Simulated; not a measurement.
# O2Na5SNi, a composed functional: a self-consistent calculation at fixed positions

Program: an electronic-structure code (development build), plane waves with its own PAW datasets. The cell is a slab in vacuum. It was generated, and needn't be a real material.

## Input

Lengths are in Å, energies in eV and positions fractional. Keys for the starting density, mixing and convergence are left out.

```yaml
crystal:
  lattice:
    - [4.641195, 0.0, 0.0]
    - [0.016165, 4.453302, 0.0]
    - [0.0, 0.0, 23.14075355]
  atoms:
    - { symbol: O, position: [0.114352, 0.077833, 0.61666419] }
    - { symbol: O, position: [0.066932, 0.035738, 0.46834274] }
    - { symbol: Na, position: [0.109232, 0.570748, 0.63268266] }
    - { symbol: Na, position: [0.629516, 0.086541, 0.62858956] }
    - { symbol: Na, position: [0.055294, 0.52049, 0.45614237] }
    - { symbol: Na, position: [0.559593, 0.039168, 0.44870399] }
    - { symbol: S, position: [0.52645, 0.510582, 0.36731734] }
    - { symbol: Na, position: [0.017544, 0.011876, 0.37179368] }
    - { symbol: Ni, position: [0.086205, 0.061994, 0.53945581] }
kpoints:
  mp_grid: { grid: [4, 4, 1], shift: [0.0, 0.0, 0.0] }
magnetization:
  spin_polarized: false
scf:
  occupations: { method: fermi_dirac, width: 0.0643 }
  lower_state_search: "off"
hamiltonian:
  pseudopotentials: { kind: paw }
  xc:
    exchange: { pbe: { weight: 1.0, kappa: 0.606, mu: 0.2631 } }
    correlation: { pbe: { weight: 1.0, beta: 0.0775 } }
efield:
  axis: 3
  dipole_correction: true
  amplitude: 0.105
basis:
  ecutwfc: 420
```

## Result

- Free energy: -15340.2921 eV per cell, -1704.4769 eV per atom (its zero depends on the PAW datasets)
- Energy extrapolated to zero smearing: -15340.2134 eV per cell
- Valence electrons: 81
- k-points at the start of the run: 10
- Spin: not polarised

Electrons near each atom are the smooth valence density's integral over a sphere (radii in Å: O 0.95, Na 1.40, S 1.32, Ni 1.38). The spheres may overlap, only waves up to 11 Å⁻¹ are summed, and the values aren't ionic charges.

| Atom | Electrons |
|---|---|
| O 1 | 5.62 |
| O 2 | 5.75 |
| Na 3 | 8.39 |
| Na 4 | 8.33 |
| Na 5 | 8.45 |
| Na 6 | 8.38 |
| S 7 | 5.12 |
| Na 8 | 8.26 |
| Ni 9 | 18.61 |

Long-wave Fourier components of the smooth valence density, as its integral over the cell times exp(-iG·r), in electrons:

| h k l | d, Å | Re | Im |
|---|---|---|---|
| 0 0 1 | 23.141 | -67.1 | 4.09 |
| 0 0 2 | 11.570 | 33.9 | -5.07 |
| 0 0 3 | 7.714 | -0.80 | 1.71 |
| 0 0 4 | 5.785 | -15.5 | 4.58 |
| 1 0 0 | 4.641 | 26.6 | -13.3 |
| 0 0 5 | 4.628 | 11.5 | -10.4 |
| 1 0 1 | 4.551 | -20.1 | 16.0 |
| 1 0 -1 | 4.551 | -27.6 | 8.24 |
| 0 1 0 | 4.453 | 27.2 | -11.6 |
| 0 1 1 | 4.373 | -21.7 | 13.3 |
| 0 1 -1 | 4.373 | -27.5 | 7.42 |
| 1 0 2 | 4.308 | 10.8 | -15.6 |
| 1 0 -2 | 4.308 | 22.9 | -2.78 |
| 0 1 2 | 4.156 | 13.0 | -12.7 |

This state isn't known to be the ground state.
